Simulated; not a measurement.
# YbGe2Pd2, HSE06: a self-consistent calculation at fixed positions

Program: an electronic-structure code (development build), plane waves with its own PAW datasets. The cell is strained, with displaced atoms. It was generated, and needn't be a real material.

## Input

Lengths are in Å, energies in eV and positions fractional. Keys for the starting density, mixing and convergence are left out.

```yaml
crystal:
  lattice:
    - [-0.000272, 4.297796, -0.002666]
    - [4.293806, -0.000272, -0.001113]
    - [2.148067, 2.151875, -5.013499]
  atoms:
    - { symbol: Yb, position: [0.976152, 0.017084, 0.998434] }
    - { symbol: Ge, position: [0.362969, 0.407515, 0.231492] }
    - { symbol: Ge, position: [0.651249, 0.620389, 0.728809] }
    - { symbol: Pd, position: [0.779356, 0.228482, 0.494699] }
    - { symbol: Pd, position: [0.223903, 0.695861, 0.526363] }
kpoints:
  mp_grid: { grid: [3, 3, 2], shift: [0, 0, 0] }
magnetization:
  spin_polarized: false
scf:
  occupations: { method: fermi_dirac }
hamiltonian:
  pseudopotentials: { kind: paw }
  xc: hse06
basis:
  ecutwfc: 420
```

## Result

The hybrid ran on the mesh above. Its free energy and density were then corrected to a 5×5×4 mesh, by adding the change that a PBE run showed between the two meshes.

- Free energy: -36339.5260 eV per cell, -7267.9052 eV per atom (its zero depends on the PAW datasets)
- Valence electrons: 88
- k-points at the start of the run: 10
- Spin: not polarised

Electrons near each atom are the smooth valence density's integral over a sphere (radii in Å: Yb 1.40, Ge 1.40, Pd 1.40). The spheres may overlap, only waves up to 11 Å⁻¹ are summed, and the values aren't ionic charges.

| Atom | Electrons |
|---|---|
| Yb 1 | 22.06 |
| Ge 2 | 13.17 |
| Ge 3 | 13.40 |
| Pd 4 | 17.57 |
| Pd 5 | 17.57 |

Long-wave Fourier components of the smooth valence density, as its integral over the cell times exp(-iG·r), in electrons:

| h k l | d, Å | Re | Im |
|---|---|---|---|
| 0 0 1 | 5.012 | -10.1 | 2.20 |
| 1 0 1 | 3.952 | -0.65 | 1.80 |
| 1 0 0 | 3.948 | 9.89 | 3.39 |
| 0 1 1 | 3.948 | 5.33 | -2.34 |
| 0 1 0 | 3.946 | -1.28 | -1.20 |
| 1 -1 0 | 3.038 | 12.1 | 10.9 |
| 1 1 1 | 3.037 | 13.1 | -3.03 |
| 1 0 2 | 2.639 | 25.5 | 4.93 |
| 0 1 2 | 2.638 | 31.2 | 1.15 |
| 1 0 -1 | 2.636 | 23.3 | -0.56 |
| 0 1 -1 | 2.636 | 30.0 | -2.87 |
| 1 1 2 | 2.599 | 35.2 | 2.89 |
| 1 -1 1 | 2.598 | 38.0 | -1.72 |
| 1 -1 -1 | 2.597 | 30.2 | 0.35 |

This state isn't known to be the ground state.
